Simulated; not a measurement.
# Pt3GaNd, revPBE: a self-consistent calculation at fixed positions

Program: an electronic-structure code (development build), plane waves with its own PAW datasets. The cell is a known structure type with other elements put in, at an estimated volume. It was generated, and needn't be a real material.

## Input

Lengths are in Å, energies in eV and positions fractional. Keys for the starting density, mixing and convergence are left out.

```yaml
crystal:
  lattice:
    - [4.13959781, 0.0, 0.0]
    - [0.0, 4.13959781, 0.0]
    - [0.0, 0.0, 5.23805968]
  atoms:
    - { symbol: Pt, position: [0.5, 0.5, 0.1059] }
    - { symbol: Ga, position: [0.5, 0.5, 0.662] }
    - { symbol: Pt, position: [0.0, 0.5, 0.5] }
    - { symbol: Pt, position: [0.5, 0.0, 0.5] }
    - { symbol: Nd, position: [0.0, 0.0, 0.0] }
kpoints:
  mp_grid: { grid: [4, 4, 4], shift: [0.0, 0.0, 0.0] }
magnetization:
  spin_polarized: false
scf:
  occupations: { method: gaussian, width: 0.0174 }
  lower_state_search: "off"
hamiltonian:
  pseudopotentials: { kind: paw }
  xc: revpbe
basis:
  ecutwfc: 420
```

## Result

- Free energy: -48724.1612 eV per cell, -9744.8322 eV per atom (its zero depends on the PAW datasets)
- Energy extrapolated to zero smearing: -48724.1584 eV per cell
- Valence electrons: 81
- k-points at the start of the run: 18
- Spin: not polarised

Electrons near each atom are the smooth valence density's integral over a sphere (radii in Å: Pt 1.40, Ga 1.40, Nd 1.40). The spheres may overlap, only waves up to 11 Å⁻¹ are summed, and the values aren't ionic charges.

| Atom | Electrons |
|---|---|
| Pt 1 | 17.14 |
| Ga 2 | 13.69 |
| Pt 3 | 17.23 |
| Pt 4 | 17.23 |
| Nd 5 | 11.47 |

Long-wave Fourier components of the smooth valence density, as its integral over the cell times exp(-iG·r), in electrons:

| h k l | d, Å | Re | Im |
|---|---|---|---|
| 0 0 1 | 5.238 | -13.7 | 0.35 |
| 0 1 0 | 4.140 | -15.2 | 0.00 |
| 1 0 0 | 4.140 | -15.2 | 0.00 |
| 0 1 1 | 3.248 | 2.89 | -0.93 |
| 0 1 -1 | 3.248 | 2.89 | 0.93 |
| 1 0 1 | 3.248 | 2.89 | -0.93 |
| 1 0 -1 | 3.248 | 2.89 | 0.93 |
| 1 1 0 | 2.927 | 4.64 | 0.00 |
| 1 -1 0 | 2.927 | 4.64 | 0.00 |
| 0 0 2 | 2.619 | 22.8 | -16.8 |
| 1 1 1 | 2.555 | 26.3 | 1.38 |
| 1 1 -1 | 2.555 | 26.3 | -1.38 |
| 1 -1 1 | 2.555 | 26.3 | 1.38 |
| 1 -1 -1 | 2.555 | 26.3 | -1.38 |

A later search on this cell and these settings reached a state 1.0 meV per atom lower, so the state above isn't the ground state.
